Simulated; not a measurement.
# Cs2OsBr6, a composed functional: a self-consistent calculation at fixed positions

Program: an electronic-structure code (development build), plane waves with its own PAW datasets. The cell is a known structure type with other elements put in, then strained and with its atoms displaced. It was generated, and needn't be a real material.

## Input

Lengths are in Å, energies in eV and positions fractional. Keys for the starting density, mixing and convergence are left out.

```yaml
crystal:
  lattice:
    - [-0.020024, 5.317707, 5.299017]
    - [5.284537, 0.014122, 5.264871]
    - [5.274503, 5.273527, 0.024156]
  atoms:
    - { symbol: Cs, position: [0.243108, 0.276997, 0.223219] }
    - { symbol: Cs, position: [0.748756, 0.772129, 0.735565] }
    - { symbol: Os, position: [0.989676, 0.012211, 0.97899] }
    - { symbol: Br, position: [0.719064, 0.223845, 0.272475] }
    - { symbol: Br, position: [0.250039, 0.745265, 0.26444] }
    - { symbol: Br, position: [0.220402, 0.756278, 0.770822] }
    - { symbol: Br, position: [0.764532, 0.262903, 0.761934] }
    - { symbol: Br, position: [0.204182, 0.282295, 0.74153] }
    - { symbol: Br, position: [0.774443, 0.788891, 0.213822] }
kpoints:
  mp_grid: { grid: [3, 3, 3], shift: [0.5, 0.0, 0.0] }
magnetization:
  spin_polarized: false
scf:
  occupations: { method: fermi_dirac }
  lower_state_search: "off"
hamiltonian:
  pseudopotentials: { kind: paw }
  xc: { exchange: { pbe: 0.53, rpw86: 0.47 }, correlation: lyp }
basis:
  ecutwfc: 420
```

## Result

- Free energy: -39593.9384 eV per cell, -4399.3265 eV per atom (its zero depends on the PAW datasets)
- Energy extrapolated to zero smearing: -39593.7766 eV per cell
- Valence electrons: 76
- k-points at the start of the run: 14
- Spin: not polarised

Electrons near each atom are the smooth valence density's integral over a sphere (radii in Å: Cs 1.40, Os 1.40, Br 1.40). The spheres may overlap, only waves up to 11 Å⁻¹ are summed, and the values aren't ionic charges.

| Atom | Electrons |
|---|---|
| Cs 1 | 6.68 |
| Cs 2 | 6.68 |
| Os 3 | 14.76 |
| Br 4 | 6.06 |
| Br 5 | 6.02 |
| Br 6 | 6.12 |
| Br 7 | 6.19 |
| Br 8 | 6.09 |
| Br 9 | 6.24 |

Long-wave Fourier components of the smooth valence density, as its integral over the cell times exp(-iG·r), in electrons:

| h k l | d, Å | Re | Im |
|---|---|---|---|
| 1 0 0 | 6.138 | 16.8 | 0.95 |
| 1 1 1 | 6.107 | 16.9 | 1.38 |
| 0 1 0 | 6.085 | 14.1 | -0.97 |
| 0 0 1 | 6.070 | 14.8 | 1.88 |
| 0 1 1 | 5.290 | 11.3 | -0.20 |
| 1 0 1 | 5.288 | 11.1 | 4.78 |
| 1 1 0 | 5.270 | 11.5 | 4.85 |
| 2 1 1 | 3.753 | 11.6 | 5.80 |
| 1 -1 0 | 3.750 | 10.7 | 4.44 |
| 1 0 -1 | 3.737 | 12.0 | -3.35 |
| 1 2 1 | 3.730 | 11.6 | -1.73 |
| 1 1 2 | 3.729 | 11.0 | 6.82 |
| 0 1 -1 | 3.712 | 11.1 | -0.76 |
| 2 0 1 | 3.203 | 10.3 | 3.16 |

This state isn't known to be the ground state.
